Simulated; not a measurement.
# Ba2Y2Cu2Te6, PBE with spin-orbit coupling: a self-consistent calculation at fixed positions

Program: an electronic-structure code (development build), plane waves with its own PAW datasets. The cell is a known structure type with other elements put in, at an estimated volume. It was generated, and needn't be a real material.

## Input

Lengths are in Å, energies in eV and positions fractional. Keys for the starting density, mixing and convergence are left out.

```yaml
crystal:
  lattice:
    - [4.385184, 0.0, 0.0]
    - [2.192592, -7.275176, 0.0]
    - [0.0, 0.0, -11.102773]
  atoms:
    - { symbol: Ba, position: [0.75483, 0.49034, 0.75] }
    - { symbol: Ba, position: [0.24517, 0.50966, 0.25] }
    - { symbol: "Y", position: [0.0, 0.0, 0.0] }
    - { symbol: "Y", position: [0.0, 0.0, 0.5] }
    - { symbol: Cu, position: [0.46833, 0.06334, 0.75] }
    - { symbol: Cu, position: [0.53167, 0.93666, 0.25] }
    - { symbol: Te, position: [0.36053, 0.27894, 0.94967] }
    - { symbol: Te, position: [0.63947, 0.72106, 0.44967] }
    - { symbol: Te, position: [0.63947, 0.72106, 0.05033] }
    - { symbol: Te, position: [0.36053, 0.27894, 0.55033] }
    - { symbol: Te, position: [0.07954, 0.84092, 0.75] }
    - { symbol: Te, position: [0.92046, 0.15908, 0.25] }
kpoints:
  mp_grid: { grid: [4, 3, 2], shift: [0.0, 0.0, 0.5] }
magnetization:
  noncollinear: true
  spin_orbit: true
scf:
  occupations: { method: fermi_dirac }
hamiltonian:
  pseudopotentials: { kind: paw_fr }
  xc: pbe
basis:
  ecutwfc: 420
```

## Result

- Free energy: -74769.2597 eV per cell, -6230.7716 eV per atom (its zero depends on the PAW datasets)
- Energy extrapolated to zero smearing: -74769.2549 eV per cell
- Valence electrons: 176
- k-points at the start of the run: 7
- Spin: spinor wavefunctions, with every site's spin moment under 0.01 μB

Electrons near each atom are the smooth valence density's integral over a sphere (radii in Å: Ba 1.40, Y 1.40, Cu 1.40, Te 1.40). The spheres may overlap, only waves up to 11 Å⁻¹ are summed, and the values aren't ionic charges.

| Atom | Electrons |
|---|---|
| Ba 1 | 7.38 |
| Ba 2 | 7.38 |
| Y 3 | 8.84 |
| Y 4 | 8.84 |
| Cu 5 | 18.37 |
| Cu 6 | 18.37 |
| Te 7 | 14.24 |
| Te 8 | 14.24 |
| Te 9 | 14.24 |
| Te 10 | 14.24 |
| Te 11 | 14.29 |
| Te 12 | 14.29 |

Long-wave Fourier components of the smooth valence density, as its integral over the cell times exp(-iG·r), in electrons:

| h k l | d, Å | Re | Im |
|---|---|---|---|
| 0 1 0 | 7.275 | 41.1 | 0.00 |
| 0 1 1 | 6.085 | 8.25 | 0.00 |
| 0 1 -1 | 6.085 | -8.25 | 0.00 |
| 0 0 2 | 5.551 | -15.2 | 0.00 |
| 0 1 2 | 4.413 | -24.9 | 0.00 |
| 0 1 -2 | 4.413 | -24.9 | 0.00 |
| 1 0 0 | 4.199 | -27.3 | 0.00 |
| 1 1 0 | 4.199 | -27.3 | 0.00 |
| 1 0 1 | 3.927 | 18.4 | 0.00 |
| 1 0 -1 | 3.927 | -18.4 | 0.00 |
| 1 1 1 | 3.927 | -18.4 | 0.00 |
| 1 1 -1 | 3.927 | 18.4 | 0.00 |
| 0 2 0 | 3.638 | -6.38 | 0.00 |
| 0 2 1 | 3.457 | -2.98 | 0.00 |

This state isn't known to be the ground state.
